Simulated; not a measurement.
# V4Ga10, PBE: a self-consistent calculation at fixed positions

Program: an electronic-structure code (development build), plane waves with its own PAW datasets. The cell is strained, with displaced atoms. It was generated, and needn't be a real material.

## Input

Lengths are in Å, energies in eV and positions fractional. Keys for the starting density, mixing and convergence are left out.

```yaml
crystal:
  lattice:
    - [9.10429, -0.034474, -0.056542]
    - [-0.034474, 9.189632, 0.115568]
    - [-0.016979, 0.034704, 2.624738]
  atoms:
    - { symbol: V, position: [0.314922, 0.814702, 0.479351] }
    - { symbol: V, position: [0.177782, 0.322367, 0.524746] }
    - { symbol: V, position: [0.690756, 0.187129, 0.482757] }
    - { symbol: V, position: [0.817517, 0.674806, 0.492383] }
    - { symbol: Ga, position: [0.293045, 0.553605, 0.984917] }
    - { symbol: Ga, position: [0.433154, 0.288754, 0.004175] }
    - { symbol: Ga, position: [0.708496, 0.440389, 0.001335] }
    - { symbol: Ga, position: [0.551771, 0.709355, 0.002252] }
    - { symbol: Ga, position: [0.792552, 0.933961, 0.028991] }
    - { symbol: Ga, position: [0.934189, 0.206743, 0.954748] }
    - { symbol: Ga, position: [0.210264, 0.055867, 0.957544] }
    - { symbol: Ga, position: [0.061765, 0.784376, 0.99326] }
    - { symbol: Ga, position: [0.500307, 0.998672, 0.983001] }
    - { symbol: Ga, position: [0.995243, 0.509572, 0.029112] }
kpoints:
  mp_grid: { grid: [2, 2, 7], shift: [0.5, 0.5, 0.5] }
magnetization:
  spin_polarized: false
scf:
  occupations: { method: fermi_dirac }
  lower_state_search: "off"
hamiltonian:
  pseudopotentials: { kind: paw }
  xc: pbe
basis:
  ecutwfc: 420
```

## Result

- Free energy: -49482.6108 eV per cell, -3534.4722 eV per atom (its zero depends on the PAW datasets)
- Energy extrapolated to zero smearing: -49482.4835 eV per cell
- Valence electrons: 182
- k-points at the start of the run: 14
- Spin: not polarised

Electrons near each atom are the smooth valence density's integral over a sphere (radii in Å: V 1.40, Ga 1.40). The spheres may overlap, only waves up to 11 Å⁻¹ are summed, and the values aren't ionic charges.

| Atom | Electrons |
|---|---|
| V 1 | 12.31 |
| V 2 | 12.26 |
| V 3 | 12.28 |
| V 4 | 12.32 |
| Ga 5 | 12.21 |
| Ga 6 | 12.15 |
| Ga 7 | 12.21 |
| Ga 8 | 12.17 |
| Ga 9 | 12.13 |
| Ga 10 | 12.20 |
| Ga 11 | 12.13 |
| Ga 12 | 12.21 |
| Ga 13 | 12.29 |
| Ga 14 | 12.36 |

Long-wave Fourier components of the smooth valence density, as its integral over the cell times exp(-iG·r), in electrons:

| h k l | d, Å | Re | Im |
|---|---|---|---|
| 0 1 0 | 9.187 | -1.77 | 1.12 |
| 1 0 0 | 9.104 | 0.69 | -0.11 |
| 1 -1 0 | 6.490 | -10.4 | -0.47 |
| 1 1 0 | 6.443 | -8.43 | -0.12 |
| 0 2 0 | 4.594 | -11.9 | -0.85 |
| 2 0 0 | 4.552 | -13.4 | 3.18 |
| 1 -2 0 | 4.113 | -8.43 | 1.57 |
| 2 -1 0 | 4.090 | 6.15 | -2.69 |
| 1 2 0 | 4.089 | 8.14 | -2.18 |
| 2 1 0 | 4.067 | -6.16 | 2.31 |
| 2 -2 0 | 3.245 | -15.7 | 2.39 |
| 2 2 0 | 3.221 | -11.5 | -3.02 |
| 0 3 0 | 3.062 | -0.10 | 2.04 |
| 3 0 0 | 3.034 | -1.92 | -1.43 |

This state isn't known to be the ground state.
